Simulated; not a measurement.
# NiSbMn, HSE06: a self-consistent calculation at fixed positions

Program: an electronic-structure code (development build), plane waves with its own PAW datasets. The cell matches entry 1538915 of the Crystallography Open Database, at 0.962 times its volume per atom.

## Input

Lengths are in Å, energies in eV and positions fractional. Keys for the starting density, mixing and convergence are left out.

```yaml
crystal:
  lattice:
    - [0.0, 2.92574223, 2.92574223]
    - [2.92574223, 0.0, 2.92574223]
    - [2.92574223, 2.92574223, 0.0]
  atoms:
    - { symbol: Ni, position: [0.25, 0.25, 0.25], spin: 2.0 }
    - { symbol: Sb, position: [0.5, 0.5, 0.5] }
    - { symbol: Mn, position: [0.0, 0.0, 0.0], spin: -4.5 }
kpoints:
  mp_grid: { grid: [3, 3, 3], shift: [0, 0, 0] }
magnetization:
  spin_polarized: true
scf:
  occupations: { method: fermi_dirac }
hamiltonian:
  pseudopotentials: { kind: paw }
  xc: hse06
basis:
  ecutwfc: 420
```

## Result

The hybrid ran on the mesh above. Its free energy and density were then corrected to a 5×5×5 mesh, by adding the change that a PBE run showed between the two meshes.

- Free energy: -16225.8344 eV per cell, -5408.6115 eV per atom (its zero depends on the PAW datasets)
- Valence electrons: 48
- k-points at the start of the run: 4
- Spin: collinear
- Total spin moment of the cell: about -4.4 μB

Electrons near each atom are the smooth valence density's integral over a sphere (radii in Å: Ni 1.38, Sb 1.40, Mn 1.40). The spheres may overlap, only waves up to 11 Å⁻¹ are summed, and the values aren't ionic charges. The spin moments are the program's own, from other spheres that don't overlap.

| Atom | Electrons | Spin moment, μB |
|---|---|---|
| Ni 1 | 18.20 | -0.26 |
| Sb 2 | 13.42 | 0.06 |
| Mn 3 | 14.28 | -4.14 |

Long-wave Fourier components of the smooth valence density, as its integral over the cell times exp(-iG·r), in electrons:

| h k l | d, Å | Re | Im |
|---|---|---|---|
| 0 0 1 | 3.378 | 1.31 | -14.5 |
| 0 1 0 | 3.378 | 1.31 | -14.5 |
| 1 0 0 | 3.378 | 1.31 | -14.5 |
| 1 1 1 | 3.378 | 1.31 | 14.5 |
| 0 1 1 | 2.926 | 5.31 | 0.00 |
| 1 0 1 | 2.926 | 5.31 | 0.00 |
| 1 1 0 | 2.926 | 5.31 | 0.00 |
| 1 2 1 | 2.069 | 24.6 | 0.00 |
| 2 1 1 | 2.069 | 24.6 | 0.00 |
| 0 1 -1 | 2.069 | 24.6 | 0.00 |
| 1 0 -1 | 2.069 | 24.6 | 0.00 |
| 1 1 2 | 2.069 | 24.6 | 0.00 |
| 1 -1 0 | 2.069 | 24.6 | 0.00 |
| 0 1 2 | 1.764 | 1.61 | 9.31 |

This state isn't known to be the ground state.
